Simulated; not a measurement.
# O10Mo2Cu2, PBE +U: a self-consistent calculation at fixed positions

Program: an electronic-structure code (development build), plane waves with its own PAW datasets. The cell is a known structure type with other elements put in, at an estimated volume. It was generated, and needn't be a real material.

## Input

Lengths are in Å, energies in eV and positions fractional. Keys for the starting density, mixing and convergence are left out.

```yaml
crystal:
  lattice:
    - [6.57746253, 0.0, 0.0]
    - [0.0, 6.57746253, 0.0]
    - [0.0, 0.0, 4.24502032]
  atoms:
    - { symbol: O, position: [0.25, 0.25, 0.2327] }
    - { symbol: O, position: [0.75, 0.75, 0.7673] }
    - { symbol: O, position: [0.7034, 0.4623, 0.2597] }
    - { symbol: O, position: [0.0377, 0.7034, 0.2597] }
    - { symbol: O, position: [0.7966, 0.0377, 0.2597] }
    - { symbol: O, position: [0.4623, 0.7966, 0.2597] }
    - { symbol: O, position: [0.2966, 0.5377, 0.7403] }
    - { symbol: O, position: [0.9623, 0.2966, 0.7403] }
    - { symbol: O, position: [0.2034, 0.9623, 0.7403] }
    - { symbol: O, position: [0.5377, 0.2034, 0.7403] }
    - { symbol: Mo, position: [0.25, 0.75, 0.5], spin: 2.0 }
    - { symbol: Mo, position: [0.75, 0.25, 0.5], spin: 2.0 }
    - { symbol: Cu, position: [0.25, 0.25, 0.8395], spin: 1.0 }
    - { symbol: Cu, position: [0.75, 0.75, 0.1605], spin: 1.0 }
kpoints:
  mp_grid: { grid: [3, 3, 4], shift: [0.5, 0.5, 0.0] }
magnetization:
  spin_polarized: true
scf:
  occupations: { method: gaussian, width: 0.0377 }
hamiltonian:
  pseudopotentials: { kind: paw }
  xc: pbe
  hubbard:
    projectors: all-electron-ortho-atomic
    sites: [{ species: Mo, l: d, u: 3.42, j: 0.87 }]
basis:
  ecutwfc: 420
```

## Result

- Free energy: -28818.2861 eV per cell, -2058.4490 eV per atom (its zero depends on the PAW datasets)
- Energy extrapolated to zero smearing: -28818.2809 eV per cell
- Valence electrons: 126
- k-points at the start of the run: 19 (the crystal's symmetry wasn't imposed)
- Spin: collinear
- Total spin moment of the cell: about 6.0 μB

Electrons near each atom are the smooth valence density's integral over a sphere (radii in Å: O 0.95, Mo 1.40, Cu 1.40). The spheres may overlap, only waves up to 11 Å⁻¹ are summed, and the values aren't ionic charges. The spin moments are the program's own, from other spheres that don't overlap.

| Atom | Electrons | Spin moment, μB |
|---|---|---|
| O 1 | 5.45 | 0.96 |
| O 2 | 5.45 | 0.96 |
| O 3 | 5.74 | 0.17 |
| O 4 | 5.74 | 0.16 |
| O 5 | 5.74 | 0.17 |
| O 6 | 5.74 | 0.16 |
| O 7 | 5.74 | 0.17 |
| O 8 | 5.74 | 0.16 |
| O 9 | 5.74 | 0.17 |
| O 10 | 5.74 | 0.16 |
| Mo 11 | 14.51 | 0.00 |
| Mo 12 | 14.51 | 0.00 |
| Cu 13 | 19.65 | 0.94 |
| Cu 14 | 19.65 | 0.94 |

Long-wave Fourier components of the smooth valence density, as its integral over the cell times exp(-iG·r), in electrons:

| h k l | d, Å | Re | Im |
|---|---|---|---|
| 1 1 0 | 4.651 | -13.3 | 0.00 |
| 1 -1 0 | 4.651 | 13.3 | 0.00 |
| 0 0 1 | 4.245 | -3.75 | 0.00 |
| 0 1 1 | 3.567 | 30.4 | 0.00 |
| 0 1 -1 | 3.567 | -30.4 | 0.00 |
| 1 0 1 | 3.567 | 30.4 | 0.00 |
| 1 0 -1 | 3.567 | -30.4 | 0.00 |
| 0 2 0 | 3.289 | -54.1 | 0.00 |
| 2 0 0 | 3.289 | -53.9 | 0.00 |
| 1 1 1 | 3.135 | -32.6 | 0.00 |
| 1 1 -1 | 3.135 | -32.6 | 0.00 |
| 1 -1 1 | 3.135 | 32.7 | 0.00 |
| 1 -1 -1 | 3.135 | 32.7 | 0.00 |
| 0 2 1 | 2.600 | -2.37 | 0.00 |

This state isn't known to be the ground state.
